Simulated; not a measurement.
# Fe4Na4O8, a composed functional: a self-consistent calculation at fixed positions

Program: an electronic-structure code (development build), plane waves with its own PAW datasets. The cell is strained, with displaced atoms. It was generated, and needn't be a real material.

## Input

Lengths are in Å, energies in eV and positions fractional. Keys for the starting density, mixing and convergence are left out.

```yaml
crystal:
  lattice:
    - [5.756677, 0.08583, 0.017581]
    - [0.107984, 7.011122, -0.005991]
    - [0.016666, -0.004514, 5.310397]
  atoms:
    - { symbol: Fe, position: [0.06016, 0.141022, 0.026656], spin: 4.0 }
    - { symbol: Fe, position: [0.946498, 0.876507, 0.496861], spin: -4.0 }
    - { symbol: Fe, position: [0.421, 0.61274, 0.488009], spin: 4.0 }
    - { symbol: Fe, position: [0.583659, 0.38185, 0.00259], spin: -4.0 }
    - { symbol: Na, position: [0.393632, 0.106832, 0.510408] }
    - { symbol: Na, position: [0.593754, 0.873606, 0.985324] }
    - { symbol: Na, position: [0.102981, 0.614883, 0.975418] }
    - { symbol: Na, position: [0.897169, 0.360434, 0.47546] }
    - { symbol: O, position: [0.012501, 0.120973, 0.365151] }
    - { symbol: O, position: [0.95126, 0.905251, 0.821686] }
    - { symbol: O, position: [0.3911, 0.606316, 0.833112] }
    - { symbol: O, position: [0.543039, 0.403036, 0.324233] }
    - { symbol: O, position: [0.373362, 0.142282, 0.865209] }
    - { symbol: O, position: [0.612338, 0.861835, 0.40835] }
    - { symbol: O, position: [0.108746, 0.633182, 0.383897] }
    - { symbol: O, position: [0.861673, 0.393119, 0.901751] }
kpoints:
  mp_grid: { grid: [3, 3, 4], shift: [0.5, 0.0, 0.0] }
magnetization:
  spin_polarized: true
scf:
  occupations: { method: fermi_dirac }
hamiltonian:
  pseudopotentials: { kind: paw }
  xc: { exchange: pbe, correlation: vwn5 }
basis:
  ecutwfc: 420
```

## Result

- Free energy: -28632.4691 eV per cell, -1789.5293 eV per atom (its zero depends on the PAW datasets)
- Energy extrapolated to zero smearing: -28632.4607 eV per cell
- Valence electrons: 148
- k-points at the start of the run: 19
- Spin: collinear
- Total spin moment of the cell: about 0.0 μB

Electrons near each atom are the smooth valence density's integral over a sphere (radii in Å: Fe 1.40, Na 1.40, O 0.95). The spheres may overlap, only waves up to 11 Å⁻¹ are summed, and the values aren't ionic charges. The spin moments are the program's own, from other spheres that don't overlap.

| Atom | Electrons | Spin moment, μB |
|---|---|---|
| Fe 1 | 15.66 | 3.19 |
| Fe 2 | 16.25 | -3.08 |
| Fe 3 | 16.18 | 3.17 |
| Fe 4 | 16.62 | -2.96 |
| Na 5 | 8.81 | 0.00 |
| Na 6 | 8.45 | 0.00 |
| Na 7 | 9.09 | 0.00 |
| Na 8 | 8.87 | 0.00 |
| O 9 | 5.77 | 0.06 |
| O 10 | 5.71 | -0.10 |
| O 11 | 5.72 | 0.07 |
| O 12 | 5.80 | -0.05 |
| O 13 | 5.63 | 0.09 |
| O 14 | 5.62 | -0.06 |
| O 15 | 5.67 | 0.05 |
| O 16 | 5.75 | -0.12 |

Long-wave Fourier components of the smooth valence density, as its integral over the cell times exp(-iG·r), in electrons:

| h k l | d, Å | Re | Im |
|---|---|---|---|
| 0 1 0 | 7.009 | -2.75 | -1.41 |
| 1 0 0 | 5.755 | 2.59 | -1.19 |
| 0 0 1 | 5.310 | -1.74 | -1.19 |
| 1 1 0 | 4.515 | 25.2 | -0.59 |
| 1 -1 0 | 4.383 | 18.0 | 2.94 |
| 0 1 -1 | 4.236 | -0.58 | -22.9 |
| 0 1 1 | 4.229 | -8.51 | -18.8 |
| 1 0 1 | 3.915 | 1.89 | 0.54 |
| 1 0 -1 | 3.890 | -3.73 | 4.40 |
| 0 2 0 | 3.504 | 5.50 | -0.20 |
| 1 1 1 | 3.446 | -5.56 | -11.5 |
| 1 1 -1 | 3.434 | 1.19 | -4.34 |
| 1 -1 1 | 3.390 | 1.72 | -8.50 |
| 1 -1 -1 | 3.370 | -6.42 | -4.10 |

This state isn't known to be the ground state.
